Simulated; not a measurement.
# Li6P2O8, a composed functional: a self-consistent calculation at fixed positions

Program: an electronic-structure code (development build), plane waves with its own PAW datasets. The cell matches entry 9012500 of the Crystallography Open Database, at 1.041 times its volume per atom.

## Input

Lengths are in Å, energies in eV and positions fractional. Keys for the starting density, mixing and convergence are left out.

```yaml
crystal:
  lattice:
    - [6.19698, 0.0, 0.0]
    - [0.0, 5.309641, 0.0]
    - [0.0, 0.0, 4.920493]
  atoms:
    - { symbol: Li, position: [0.2481, 0.3277, 0.986] }
    - { symbol: Li, position: [0.2519, 0.6723, 0.486] }
    - { symbol: Li, position: [0.7519, 0.3277, 0.986] }
    - { symbol: Li, position: [0.7481, 0.6723, 0.486] }
    - { symbol: Li, position: [0.5, 0.8428, 0.9893] }
    - { symbol: Li, position: [0.0, 0.1572, 0.4893] }
    - { symbol: P, position: [0.0, 0.8243, 0.0] }
    - { symbol: P, position: [0.5, 0.1757, 0.5] }
    - { symbol: O, position: [0.20777, 0.68676, 0.8961] }
    - { symbol: O, position: [0.29223, 0.31324, 0.3961] }
    - { symbol: O, position: [0.79223, 0.68676, 0.8961] }
    - { symbol: O, position: [0.70777, 0.31324, 0.3961] }
    - { symbol: O, position: [0.0, 0.1052, 0.9004] }
    - { symbol: O, position: [0.5, 0.8948, 0.4004] }
    - { symbol: O, position: [0.5, 0.1814, 0.8172] }
    - { symbol: O, position: [0.0, 0.8186, 0.3172] }
kpoints:
  mp_grid: { grid: [3, 4, 4], shift: [0.0, 0.5, 0.0] }
magnetization:
  spin_polarized: false
scf:
  occupations: { method: fermi_dirac }
  lower_state_search: "off"
hamiltonian:
  pseudopotentials: { kind: paw }
  xc: { exchange: { slater: 0.16, b88: 0.84 }, correlation: pbesol }
basis:
  ecutwfc: 420
```

## Result

- Free energy: -7284.7091 eV per cell, -455.2943 eV per atom (its zero depends on the PAW datasets)
- Energy extrapolated to zero smearing: -7284.7091 eV per cell
- Valence electrons: 76
- k-points at the start of the run: 12
- Spin: not polarised

Electrons near each atom are the smooth valence density's integral over a sphere (radii in Å: Li 1.40, P 1.39, O 0.95). The spheres may overlap, only waves up to 11 Å⁻¹ are summed, and the values aren't ionic charges.

| Atom | Electrons |
|---|---|
| Li 1 | 3.54 |
| Li 2 | 3.54 |
| Li 3 | 3.54 |
| Li 4 | 3.54 |
| Li 5 | 3.29 |
| Li 6 | 3.29 |
| P 7 | 9.28 |
| P 8 | 9.28 |
| O 9 | 5.88 |
| O 10 | 5.88 |
| O 11 | 5.88 |
| O 12 | 5.88 |
| O 13 | 5.88 |
| O 14 | 5.88 |
| O 15 | 5.91 |
| O 16 | 5.91 |

Long-wave Fourier components of the smooth valence density, as its integral over the cell times exp(-iG·r), in electrons:

| h k l | d, Å | Re | Im |
|---|---|---|---|
| 0 1 0 | 5.310 | 6.00 | 0.00 |
| 1 1 0 | 4.032 | 0.00 | 8.93 |
| 1 -1 0 | 4.032 | 0.00 | -8.93 |
| 1 0 1 | 3.853 | 8.98 | -0.36 |
| 1 0 -1 | 3.853 | 8.98 | 0.36 |
| 0 1 1 | 3.609 | 1.14 | 5.90 |
| 0 1 -1 | 3.609 | -1.14 | 5.90 |
| 1 1 1 | 3.119 | 2.17 | -0.58 |
| 1 1 -1 | 3.119 | 2.17 | 0.58 |
| 1 -1 1 | 3.119 | 2.17 | -0.58 |
| 1 -1 -1 | 3.119 | 2.17 | 0.58 |
| 2 0 0 | 3.099 | 1.77 | 0.00 |
| 2 1 0 | 2.676 | 22.1 | 0.00 |
| 2 -1 0 | 2.676 | 22.1 | 0.00 |

This state isn't known to be the ground state.
